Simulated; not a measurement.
# YTl, r2SCAN with spin-orbit coupling: a self-consistent calculation at fixed positions

Program: an electronic-structure code (development build), plane waves with its own PAW datasets. The cell is a known structure type with other elements put in, at an estimated volume. It was generated, and needn't be a real material.

## Input

Lengths are in Å, energies in eV and positions fractional. Keys for the starting density, mixing and convergence are left out.

```yaml
crystal:
  lattice:
    - [3.930229, 0.0, 0.0]
    - [0.0, 3.930229, 0.0]
    - [0.0, 0.0, 3.930229]
  atoms:
    - { symbol: "Y", position: [0.0, 0.0, 0.0] }
    - { symbol: Tl, position: [0.5, 0.5, 0.5] }
kpoints:
  mp_grid: { grid: [5, 5, 5], shift: [0.0, 0.0, 0.0] }
magnetization:
  noncollinear: true
  spin_orbit: true
scf:
  occupations: { method: methfessel_paxton, width: 0.1027 }
hamiltonian:
  pseudopotentials: { kind: paw_fr }
  xc: r2scan
basis:
  ecutwfc: 500
```

## Result

- Free energy: -15281.6804 eV per cell, -7640.8402 eV per atom (its zero depends on the PAW datasets)
- Energy extrapolated to zero smearing: -15281.6802 eV per cell
- Valence electrons: 24
- k-points at the start of the run: 10
- Spin: spinor wavefunctions, with every site's spin moment under 0.01 μB

Electrons near each atom are the smooth valence density's integral over a sphere (radii in Å: Y 1.40, Tl 1.40). The spheres may overlap, only waves up to 11 Å⁻¹ are summed, and the values aren't ionic charges.

| Atom | Electrons |
|---|---|
| Y 1 | 8.68 |
| Tl 2 | 11.38 |

Long-wave Fourier components of the smooth valence density, as its integral over the cell times exp(-iG·r), in electrons:

| h k l | d, Å | Re | Im |
|---|---|---|---|
| 0 0 1 | 3.930 | -2.19 | 0.00 |
| 0 1 0 | 3.930 | -2.19 | 0.00 |
| 1 0 0 | 3.930 | -2.19 | 0.00 |
| 0 1 1 | 2.779 | 11.0 | 0.00 |
| 0 1 -1 | 2.779 | 11.0 | 0.00 |
| 1 0 1 | 2.779 | 11.0 | 0.00 |
| 1 0 -1 | 2.779 | 11.0 | 0.00 |
| 1 1 0 | 2.779 | 11.0 | 0.00 |
| 1 -1 0 | 2.779 | 11.0 | 0.00 |
| 1 1 1 | 2.269 | -1.01 | 0.00 |
| 1 1 -1 | 2.269 | -1.01 | 0.00 |
| 1 -1 1 | 2.269 | -1.01 | 0.00 |
| 1 -1 -1 | 2.269 | -1.01 | 0.00 |
| 0 0 2 | 1.965 | 6.40 | 0.00 |

This state isn't known to be the ground state.
